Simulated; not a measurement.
# S2TlCo2, LDA +U: a self-consistent calculation at fixed positions

Program: an electronic-structure code (development build), plane waves with its own PAW datasets. The cell is strained, with displaced atoms. It was generated, and needn't be a real material.

## Input

Lengths are in Å, energies in eV and positions fractional. Keys for the starting density, mixing and convergence are left out.

```yaml
crystal:
  lattice:
    - [0.066184, 3.811625, 0.01558]
    - [3.498826, 0.066184, -0.007023]
    - [1.794666, 1.911926, -6.085281]
  atoms:
    - { symbol: S, position: [0.346794, 0.354808, 0.285559] }
    - { symbol: S, position: [0.685388, 0.695288, 0.684799] }
    - { symbol: Tl, position: [0.995581, 0.979188, 0.016829] }
    - { symbol: Co, position: [0.740895, 0.260424, 0.502596] }
    - { symbol: Co, position: [0.25013, 0.744839, 0.50809] }
kpoints:
  mp_grid: { grid: [5, 5, 3], shift: [0.5, 0.5, 0.0] }
magnetization:
  spin_polarized: true
scf:
  occupations: { method: fermi_dirac }
hamiltonian:
  pseudopotentials: { kind: paw }
  xc: lda
  hubbard:
    projectors: all-electron-ortho-atomic
    sites:
      - { species: Co, l: d, u_eff: 5.85 }
      - { species: S, l: p, u_eff: 0.0 }
    v: [{ species: [Co, S], l: [d, p], v: 0.81, r_cut: 2.39 }]
basis:
  ecutwfc: 420
```

## Result

- Free energy: -23006.1313 eV per cell, -4601.2263 eV per atom (its zero depends on the PAW datasets)
- Energy extrapolated to zero smearing: -23006.1206 eV per cell
- Valence electrons: 59
- k-points at the start of the run: 38
- Spin: collinear
- Total spin moment of the cell: about 0.0 μB

Electrons near each atom are the smooth valence density's integral over a sphere (radii in Å: S 1.32, Tl 1.40, Co 1.39). The spheres may overlap, only waves up to 11 Å⁻¹ are summed, and the values aren't ionic charges. The spin moments are the program's own, from other spheres that don't overlap.

| Atom | Electrons | Spin moment, μB |
|---|---|---|
| S 1 | 5.61 | -0.01 |
| S 2 | 5.96 | 0.01 |
| Tl 3 | 11.22 | 0.00 |
| Co 4 | 17.45 | 1.66 |
| Co 5 | 17.35 | -1.71 |

Long-wave Fourier components of the smooth valence density, as the integral over the cell of the density times exp(-iG·r), in electrons:

| h k l | d, Å | Re | Im |
|---|---|---|---|
| 0 0 1 | 6.089 | -23.5 | -0.41 |
| 1 0 0 | 3.645 | 4.10 | 0.55 |
| 1 0 1 | 3.627 | 4.77 | -0.61 |
| 0 1 1 | 3.365 | 4.28 | 0.39 |
| 0 1 0 | 3.357 | 3.38 | 1.52 |
| 0 0 2 | 3.045 | 28.0 | -3.92 |
| 1 0 -1 | 2.790 | 11.1 | -0.03 |
| 1 0 2 | 2.766 | 8.80 | -0.72 |
| 0 1 2 | 2.655 | 9.37 | -0.32 |
| 0 1 -1 | 2.644 | 11.2 | 0.39 |
| 1 1 1 | 2.624 | -13.7 | 0.16 |
| 1 -1 0 | 2.531 | -13.6 | -1.38 |
| 1 1 0 | 2.412 | 25.8 | 1.54 |
| 1 1 2 | 2.408 | 27.2 | -1.47 |

This state isn't known to be the ground state.
